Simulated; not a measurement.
# Rb4Se6Ge2, a composed functional: a self-consistent calculation at fixed positions

Program: an electronic-structure code (development build), plane waves with its own PAW datasets. The cell is strained, with displaced atoms. It was generated, and needn't be a real material.

## Input

Lengths are in Å, energies in eV and positions fractional. Keys for the starting density, mixing and convergence are left out.

```yaml
crystal:
  lattice:
    - [0.00554, 7.024831, -0.022777]
    - [6.845262, -3.507023, 0.001197]
    - [-1.267873, 3.537708, -7.965945]
  atoms:
    - { symbol: Rb, position: [0.81446, 0.460044, 0.849724] }
    - { symbol: Rb, position: [0.20377, 0.582283, 0.180608] }
    - { symbol: Se, position: [0.170242, 0.854717, 0.59414] }
    - { symbol: Se, position: [0.889251, 0.168282, 0.397164] }
    - { symbol: Ge, position: [0.112868, 0.067731, 0.828908] }
    - { symbol: Ge, position: [0.901495, 0.970108, 0.197224] }
    - { symbol: Se, position: [0.276463, 0.964204, 0.016334] }
    - { symbol: Se, position: [0.713147, 0.0065, 0.016111] }
    - { symbol: Rb, position: [0.573028, 0.821934, 0.672723] }
    - { symbol: Rb, position: [0.365994, 0.221133, 0.407423] }
    - { symbol: Se, position: [0.295835, 0.365825, 0.793785] }
    - { symbol: Se, position: [0.73014, 0.603649, 0.20503] }
kpoints:
  mp_grid: { grid: [3, 3, 3], shift: [0.0, 0.5, 0.0] }
magnetization:
  spin_polarized: false
scf:
  occupations: { method: fermi_dirac }
  lower_state_search: "off"
hamiltonian:
  pseudopotentials: { kind: paw }
  xc: { exchange: r2scan, correlation: pbe }
basis:
  ecutwfc: 500
```

## Result

- Free energy: -54590.3378 eV per cell, -4549.1948 eV per atom (its zero depends on the PAW datasets)
- Energy extrapolated to zero smearing: -54590.3374 eV per cell
- Valence electrons: 160
- k-points at the start of the run: 14
- Spin: not polarised

Electrons near each atom are the smooth valence density's integral over a sphere (radii in Å: Rb 1.40, Se 1.40, Ge 1.40). The spheres may overlap, only waves up to 11 Å⁻¹ are summed, and the values aren't ionic charges.

| Atom | Electrons |
|---|---|
| Rb 1 | 7.50 |
| Rb 2 | 7.49 |
| Se 3 | 15.19 |
| Se 4 | 15.57 |
| Ge 5 | 13.28 |
| Ge 6 | 13.50 |
| Se 7 | 15.06 |
| Se 8 | 15.05 |
| Rb 9 | 7.50 |
| Rb 10 | 7.53 |
| Se 11 | 15.34 |
| Se 12 | 15.10 |

Long-wave Fourier components of the smooth valence density, as its integral over the cell times exp(-iG·r), in electrons:

| h k l | d, Å | Re | Im |
|---|---|---|---|
| 0 0 1 | 7.956 | 21.9 | -2.82 |
| 0 1 0 | 6.764 | 38.7 | -2.14 |
| 1 -1 1 | 5.959 | 12.6 | -0.13 |
| 1 0 0 | 5.946 | 19.6 | -6.40 |
| 1 0 1 | 5.683 | 31.6 | -2.70 |
| 1 -1 0 | 5.652 | 23.4 | -0.39 |
| 0 1 -1 | 5.604 | 2.62 | 4.08 |
| 0 1 1 | 4.797 | 16.1 | 3.94 |
| 1 -1 2 | 4.203 | -46.9 | 5.81 |
| 1 0 -1 | 4.181 | -39.5 | 11.9 |
| 0 0 2 | 3.978 | -9.13 | -0.89 |
| 1 0 2 | 3.916 | -5.81 | 2.03 |
| 1 -1 -1 | 3.892 | -1.81 | -1.39 |
| 1 1 0 | 3.807 | 12.9 | -9.30 |

This state isn't known to be the ground state.
